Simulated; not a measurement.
# I2O4Sr2Bi2Cl8Zn4, PBE: a self-consistent calculation at fixed positions

Program: an electronic-structure code (development build), plane waves with its own PAW datasets. The cell is a stack of two films. It was generated, and needn't be a real material.

## Input

Lengths are in Å, energies in eV and positions fractional. Keys for the starting density, mixing and convergence are left out.

```yaml
crystal:
  lattice:
    - [6.096645, 0.085683, -0.069187]
    - [-0.082524, -6.167984, -0.085657]
    - [-0.172659, 0.221943, 14.76356]
  atoms:
    - { symbol: I, position: [0.967373, 0.801836, 0.331649] }
    - { symbol: I, position: [0.459377, 0.308314, 0.343027] }
    - { symbol: O, position: [0.212827, 0.062654, 0.127312] }
    - { symbol: O, position: [0.785885, 0.597144, 0.14302] }
    - { symbol: O, position: [0.698565, 0.060685, 0.141975] }
    - { symbol: O, position: [0.194179, 0.566956, 0.147731] }
    - { symbol: Sr, position: [0.483478, 0.801006, 0.220444] }
    - { symbol: Sr, position: [0.477502, 0.303336, 0.070346] }
    - { symbol: Bi, position: [0.955122, 0.818701, 0.076] }
    - { symbol: Bi, position: [0.98946, 0.30799, 0.204472] }
    - { symbol: Cl, position: [0.959539, 0.608493, 0.890026] }
    - { symbol: Cl, position: [0.801731, 0.141509, 0.780317] }
    - { symbol: Cl, position: [0.291025, 0.190329, 0.635075] }
    - { symbol: Cl, position: [0.439781, 0.665492, 0.502711] }
    - { symbol: Zn, position: [0.995017, 0.992421, 0.639418] }
    - { symbol: Zn, position: [0.746707, 0.51349, 0.52289] }
    - { symbol: Zn, position: [0.279239, 0.47642, 0.892216] }
    - { symbol: Zn, position: [0.498591, 0.01909, 0.767395] }
    - { symbol: Cl, position: [0.981745, 0.656021, 0.619283] }
    - { symbol: Cl, position: [0.778098, 0.13613, 0.505924] }
    - { symbol: Cl, position: [0.280819, 0.119666, 0.894645] }
    - { symbol: Cl, position: [0.489482, 0.632331, 0.773611] }
kpoints:
  mp_grid: { grid: [3, 3, 2], shift: [0.0, 0.0, 0.0] }
magnetization:
  spin_polarized: false
scf:
  occupations: { method: fermi_dirac }
  lower_state_search: "off"
hamiltonian:
  pseudopotentials: { kind: paw }
  xc: pbe
basis:
  ecutwfc: 420
```

## Result

- Free energy: -71104.4249 eV per cell, -3232.0193 eV per atom (its zero depends on the PAW datasets)
- Energy extrapolated to zero smearing: -71104.3500 eV per cell
- Valence electrons: 212
- k-points at the start of the run: 10
- Spin: not polarised

Electrons near each atom are the smooth valence density's integral over a sphere (radii in Å: I 1.40, O 0.95, Sr 1.40, Bi 1.40, Cl 1.28, Zn 1.40). The spheres may overlap, only waves up to 11 Å⁻¹ are summed, and the values aren't ionic charges.

| Atom | Electrons |
|---|---|
| I 1 | 15.11 |
| I 2 | 15.08 |
| O 3 | 5.62 |
| O 4 | 5.70 |
| O 5 | 5.61 |
| O 6 | 5.62 |
| Sr 7 | 8.07 |
| Sr 8 | 8.15 |
| Bi 9 | 12.86 |
| Bi 10 | 12.60 |
| Cl 11 | 6.27 |
| Cl 12 | 6.39 |
| Cl 13 | 6.23 |
| Cl 14 | 6.25 |
| Zn 15 | 11.49 |
| Zn 16 | 11.44 |
| Zn 17 | 11.43 |
| Zn 18 | 11.53 |
| Cl 19 | 6.39 |
| Cl 20 | 6.18 |
| Cl 21 | 6.28 |
| Cl 22 | 6.20 |

Long-wave Fourier components of the smooth valence density, as its integral over the cell times exp(-iG·r), in electrons:

| h k l | d, Å | Re | Im |
|---|---|---|---|
| 0 0 1 | 14.756 | 6.13 | -19.1 |
| 0 0 2 | 7.378 | -21.1 | -20.2 |
| 0 1 0 | 6.164 | 0.05 | -0.58 |
| 1 0 0 | 6.094 | 9.78 | 1.54 |
| 0 1 -1 | 5.748 | -3.23 | -11.0 |
| 1 0 -1 | 5.680 | -3.68 | -8.23 |
| 0 1 1 | 5.629 | 2.66 | 8.97 |
| 1 0 1 | 5.586 | 9.77 | -29.5 |
| 0 0 3 | 4.919 | -22.2 | -0.15 |
| 0 1 -2 | 4.800 | -23.0 | 20.9 |
| 1 0 -2 | 4.754 | -8.37 | 30.8 |
| 0 1 2 | 4.663 | -14.8 | -11.4 |
| 1 0 2 | 4.645 | 18.0 | -17.8 |
| 1 -1 0 | 4.395 | 18.8 | -22.1 |

This state isn't known to be the ground state.
